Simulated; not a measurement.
# H2Rh2Sr, PBE with spin-orbit coupling: a self-consistent calculation at fixed positions

Program: an electronic-structure code (development build), plane waves with its own PAW datasets. The cell is a known structure type with other elements put in, at an estimated volume. It was generated, and needn't be a real material.

## Input

Lengths are in Å, energies in eV and positions fractional. Keys for the starting density, mixing and convergence are left out.

```yaml
crystal:
  lattice:
    - [2.233117, 3.867868, 0.0]
    - [-2.233117, 3.867868, 0.0]
    - [0.0, 0.0, 4.659775]
  atoms:
    - { symbol: H, position: [0.3333, 0.3334, 0.0976] }
    - { symbol: H, position: [0.6667, 0.6666, 0.9024] }
    - { symbol: Rh, position: [0.3333, 0.3334, 0.4589], spin: 1, spin_axis: [-0.56244, 0.2154, 0.79829] }
    - { symbol: Rh, position: [0.6667, 0.6666, 0.5411], spin: 1, spin_axis: [-0.56244, 0.2154, 0.79829] }
    - { symbol: Sr, position: [0.0, 0.0, 0.0] }
kpoints:
  mp_grid: { grid: [5, 5, 4], shift: [0.0, 0.0, 0.5] }
magnetization:
  noncollinear: true
  spin_orbit: true
scf:
  occupations: { method: cold, width: 0.1178 }
hamiltonian:
  pseudopotentials: { kind: paw_fr }
  xc: pbe
basis:
  ecutwfc: 420
```

## Result

- Free energy: -16386.2983 eV per cell, -3277.2597 eV per atom (its zero depends on the PAW datasets)
- Energy extrapolated to zero smearing: -16386.2993 eV per cell
- Valence electrons: 46
- k-points at the start of the run: 50
- Spin: spinor wavefunctions
- Total spin moment of the cell: about (-0.5, 0.2, 0.1) μB

Electrons near each atom are the smooth valence density's integral over a sphere (radii in Å: H 0.66, Rh 1.40, Sr 1.40). The spheres may overlap, only waves up to 11 Å⁻¹ are summed, and the values aren't ionic charges. The spin moments are the program's own, under a smooth weight round each atom that overlaps its neighbours', so an atom can show some of a neighbour's spin and they needn't add up to the total.

| Atom | Electrons | Spin moment (x, y, z), μB |
|---|---|---|
| H 1 | 0.66 | -0.03, 0.01, 0.00 |
| H 2 | 0.66 | -0.03, 0.01, 0.00 |
| Rh 3 | 16.21 | -0.21, 0.08, 0.03 |
| Rh 4 | 16.21 | -0.21, 0.08, 0.03 |
| Sr 5 | 8.02 | 0.00, 0.00, 0.00 |

Long-wave Fourier components of the smooth valence density, as its integral over the cell times exp(-iG·r), in electrons:

| h k l | d, Å | Re | Im |
|---|---|---|---|
| 0 0 1 | 4.660 | -18.7 | 0.00 |
| 0 1 0 | 3.868 | -7.51 | 0.00 |
| 1 0 0 | 3.868 | -7.49 | 0.00 |
| 1 1 0 | 3.868 | -7.49 | 0.00 |
| 0 1 1 | 2.976 | 8.75 | 0.00 |
| 0 1 -1 | 2.976 | 19.8 | 0.00 |
| 1 0 1 | 2.976 | 8.74 | 0.00 |
| 1 0 -1 | 2.976 | 19.8 | 0.00 |
| 1 1 1 | 2.976 | 19.8 | 0.00 |
| 1 1 -1 | 2.976 | 8.74 | 0.00 |
| 0 0 2 | 2.330 | 17.9 | 0.00 |
| 1 -1 0 | 2.233 | 19.4 | 0.00 |
| 1 2 0 | 2.233 | 19.4 | 0.00 |
| 2 1 0 | 2.233 | 19.4 | 0.00 |

This state isn't known to be the ground state.
